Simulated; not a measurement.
# GaGeCo6Y6, r2SCAN: a self-consistent calculation at fixed positions

Program: an electronic-structure code (development build), plane waves with its own PAW datasets. The cell is a crystal's, with a point defect. It was generated, and needn't be a real material.

## Input

Lengths are in Å, energies in eV and positions fractional. Keys for the starting density, mixing and convergence are left out.

```yaml
crystal:
  lattice:
    - [4.129671, -0.023857, -0.146029]
    - [2.094264, -4.954093, 0.034784]
    - [0.463601, 0.277439, -13.449105]
  atoms:
    - { symbol: Ga, position: [0.985248, 0.000543, 0.976221] }
    - { symbol: Ge, position: [0.007834, 0.026677, 0.496875] }
    - { symbol: Co, position: [0.765036, 0.618573, 0.740337] }
    - { symbol: Co, position: [0.318511, 0.464463, 0.25762] }
    - { symbol: "Y", position: [0.947882, 0.991822, 0.728208] }
    - { symbol: "Y", position: [0.032155, 0.00691, 0.255025] }
    - { symbol: Co, position: [0.612158, 0.842551, 0.904674] }
    - { symbol: Co, position: [0.463622, 0.163189, 0.414368] }
    - { symbol: Co, position: [0.526986, 0.144852, 0.07873] }
    - { symbol: Co, position: [0.531756, 0.872413, 0.602505] }
    - { symbol: "Y", position: [0.268682, 0.51182, 0.919277] }
    - { symbol: "Y", position: [0.679647, 0.578207, 0.401215] }
    - { symbol: "Y", position: [0.66689, 0.555188, 0.116403] }
    - { symbol: "Y", position: [0.319517, 0.388287, 0.589139] }
kpoints:
  mp_grid: { grid: [5, 4, 2], shift: [0.5, 0.0, 0.0] }
magnetization:
  spin_polarized: false
scf:
  occupations: { method: fermi_dirac, width: 0.1074 }
  lower_state_search: "off"
hamiltonian:
  pseudopotentials: { kind: paw }
  xc: r2scan
basis:
  ecutwfc: 500
```

## Result

- Free energy: -62040.0553 eV per cell, -4431.4325 eV per atom (its zero depends on the PAW datasets)
- Energy extrapolated to zero smearing: -62039.8053 eV per cell
- Valence electrons: 195
- k-points at the start of the run: 22
- Spin: not polarised

Electrons near each atom are the smooth valence density's integral over a sphere (radii in Å: Ga 1.40, Ge 1.40, Co 1.39, Y 1.40). The spheres may overlap, only waves up to 11 Å⁻¹ are summed, and the values aren't ionic charges.

| Atom | Electrons |
|---|---|
| Ga 1 | 12.57 |
| Ge 2 | 13.18 |
| Co 3 | 16.74 |
| Co 4 | 16.72 |
| Y 5 | 9.06 |
| Y 6 | 8.90 |
| Co 7 | 16.87 |
| Co 8 | 16.86 |
| Co 9 | 16.77 |
| Co 10 | 16.86 |
| Y 11 | 9.05 |
| Y 12 | 8.96 |
| Y 13 | 9.06 |
| Y 14 | 9.08 |

Long-wave Fourier components of the smooth valence density, as its integral over the cell times exp(-iG·r), in electrons:

| h k l | d, Å | Re | Im |
|---|---|---|---|
| 0 0 1 | 13.415 | -4.34 | 2.03 |
| 0 0 2 | 6.707 | 13.9 | 1.02 |
| 0 1 0 | 4.939 | 20.3 | 5.53 |
| 0 1 -1 | 4.701 | 31.3 | -1.99 |
| 0 1 1 | 4.571 | -35.9 | 16.9 |
| 0 0 3 | 4.472 | 9.58 | 5.18 |
| 0 1 -2 | 4.061 | 40.8 | -12.3 |
| 0 1 2 | 3.897 | 33.5 | -15.0 |
| 1 1 0 | 3.823 | -15.1 | 14.2 |
| 1 0 0 | 3.785 | -32.3 | 12.6 |
| 1 1 1 | 3.724 | 25.5 | -10.6 |
| 1 0 1 | 3.723 | -22.1 | 19.4 |
| 1 1 -1 | 3.631 | -19.0 | 28.3 |
| 1 0 -1 | 3.568 | 25.1 | 0.41 |

This state isn't known to be the ground state.
